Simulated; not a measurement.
# Y, r2SCAN: a self-consistent calculation at fixed positions

Program: an electronic-structure code (development build), plane waves with its own PAW datasets. The system is an isolated atom, molecule or cluster in a periodic box.

## Input

Lengths are in Å, energies in eV and positions fractional. Keys for the starting density, mixing and convergence are left out.

```yaml
crystal:
  lattice:
    - [10.795391, 0.0, 0.0]
    - [0.0, 11.272, 0.0]
    - [0.0, 0.0, 10.870825]
  atoms:
    - { symbol: "Y", position: [0.5, 0.5, 0.5], spin: 1.0 }
kpoints:
  mp_grid: { grid: [1, 1, 1], shift: [0.0, 0.0, 0.0] }
magnetization:
  spin_polarized: true
scf:
  occupations: { method: fermi_dirac }
hamiltonian:
  pseudopotentials: { kind: paw }
  xc: r2scan
basis:
  ecutwfc: 500
```

## Result

- Free energy: -3855.6379 eV per cell, -3855.6379 eV per atom (its zero depends on the PAW datasets)
- Energy extrapolated to zero smearing: -3855.6359 eV per cell
- Valence electrons: 11
- k-points at the start of the run: 1
- Spin: collinear
- Total spin moment of the cell: about 1.0 μB

Electrons near each atom are the smooth valence density's integral over a sphere (radii in Å: Y 1.40). The spheres may overlap, only waves up to 11 Å⁻¹ are summed, and the values aren't ionic charges. The spin moments are the program's own, from other spheres that don't overlap.

| Atom | Electrons | Spin moment, μB |
|---|---|---|
| Y 1 | 8.75 | 1.00 |

Long-wave Fourier components of the smooth valence density, as its integral over the cell times exp(-iG·r), in electrons:

| h k l | d, Å | Re | Im |
|---|---|---|---|
| 0 1 0 | 11.272 | -10.2 | 0.00 |
| 0 0 1 | 10.871 | -10.1 | 0.00 |
| 1 0 0 | 10.795 | -10.1 | 0.00 |
| 0 1 1 | 7.825 | 9.43 | 0.00 |
| 0 1 -1 | 7.825 | 9.43 | 0.00 |
| 1 1 0 | 7.796 | 9.40 | 0.00 |
| 1 -1 0 | 7.796 | 9.40 | 0.00 |
| 1 0 1 | 7.660 | 9.38 | 0.00 |
| 1 0 -1 | 7.660 | 9.38 | 0.00 |
| 1 1 1 | 6.336 | -8.77 | 0.00 |
| 1 1 -1 | 6.336 | -8.77 | 0.00 |
| 1 -1 1 | 6.336 | -8.77 | 0.00 |
| 1 -1 -1 | 6.336 | -8.77 | 0.00 |
| 0 2 0 | 5.636 | 8.38 | 0.00 |

This state isn't known to be the ground state.
